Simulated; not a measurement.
# Sn2Zr6, PBE: a self-consistent calculation at fixed positions

Program: an electronic-structure code (development build), plane waves with its own PAW datasets. The cell is a known structure type with other elements put in, at an estimated volume. It was generated, and needn't be a real material.

## Input

Lengths are in Å, energies in eV and positions fractional. Keys for the starting density, mixing and convergence are left out.

```yaml
crystal:
  lattice:
    - [3.056392, 5.293826, 0.0]
    - [-3.056392, 5.293826, 0.0]
    - [0.0, -3.529214, 5.643697]
  atoms:
    - { symbol: Sn, position: [0.0, 0.0, 0.0] }
    - { symbol: Sn, position: [0.5, 0.5, 0.5] }
    - { symbol: Zr, position: [0.59, 0.91, 0.75] }
    - { symbol: Zr, position: [0.25, 0.59, 0.75] }
    - { symbol: Zr, position: [0.91, 0.25, 0.75] }
    - { symbol: Zr, position: [0.41, 0.09, 0.25] }
    - { symbol: Zr, position: [0.75, 0.41, 0.25] }
    - { symbol: Zr, position: [0.09, 0.75, 0.25] }
kpoints:
  mp_grid: { grid: [4, 4, 3], shift: [0.5, 0.5, 0.5] }
magnetization:
  spin_polarized: false
scf:
  occupations: { method: fermi_dirac }
  lower_state_search: "off"
hamiltonian:
  pseudopotentials: { kind: paw }
  xc: pbe
basis:
  ecutwfc: 420
```

## Result

- Free energy: -37140.6657 eV per cell, -4642.5832 eV per atom (its zero depends on the PAW datasets)
- Energy extrapolated to zero smearing: -37140.5618 eV per cell
- Valence electrons: 100
- k-points at the start of the run: 16
- Spin: not polarised

Electrons near each atom are the smooth valence density's integral over a sphere (radii in Å: Sn 1.40, Zr 1.40). The spheres may overlap, only waves up to 11 Å⁻¹ are summed, and the values aren't ionic charges.

| Atom | Electrons |
|---|---|
| Sn 1 | 13.51 |
| Sn 2 | 13.51 |
| Zr 3 | 10.21 |
| Zr 4 | 10.21 |
| Zr 5 | 10.21 |
| Zr 6 | 10.21 |
| Zr 7 | 10.21 |
| Zr 8 | 10.21 |

Long-wave Fourier components of the smooth valence density, as its integral over the cell times exp(-iG·r), in electrons:

| h k l | d, Å | Re | Im |
|---|---|---|---|
| 0 1 -1 | 4.489 | 22.8 | 0.00 |
| 1 0 -1 | 4.489 | 22.8 | 0.00 |
| 1 1 0 | 4.489 | 22.9 | 0.00 |
| 1 1 -2 | 3.306 | 16.7 | 0.00 |
| 0 1 1 | 3.306 | 16.8 | 0.00 |
| 1 0 1 | 3.306 | 16.8 | 0.00 |
| 1 2 -1 | 3.056 | -1.35 | 0.00 |
| 1 -1 0 | 3.056 | -1.35 | 0.00 |
| 2 1 -1 | 3.056 | -1.35 | 0.00 |
| 0 0 2 | 2.822 | -17.2 | 0.00 |
| 1 2 0 | 2.688 | -26.5 | 0.00 |
| 1 2 -2 | 2.688 | 26.5 | 0.00 |
| 1 -1 1 | 2.688 | -26.5 | 0.00 |
| 1 -1 -1 | 2.688 | 26.5 | 0.00 |

This state isn't known to be the ground state.
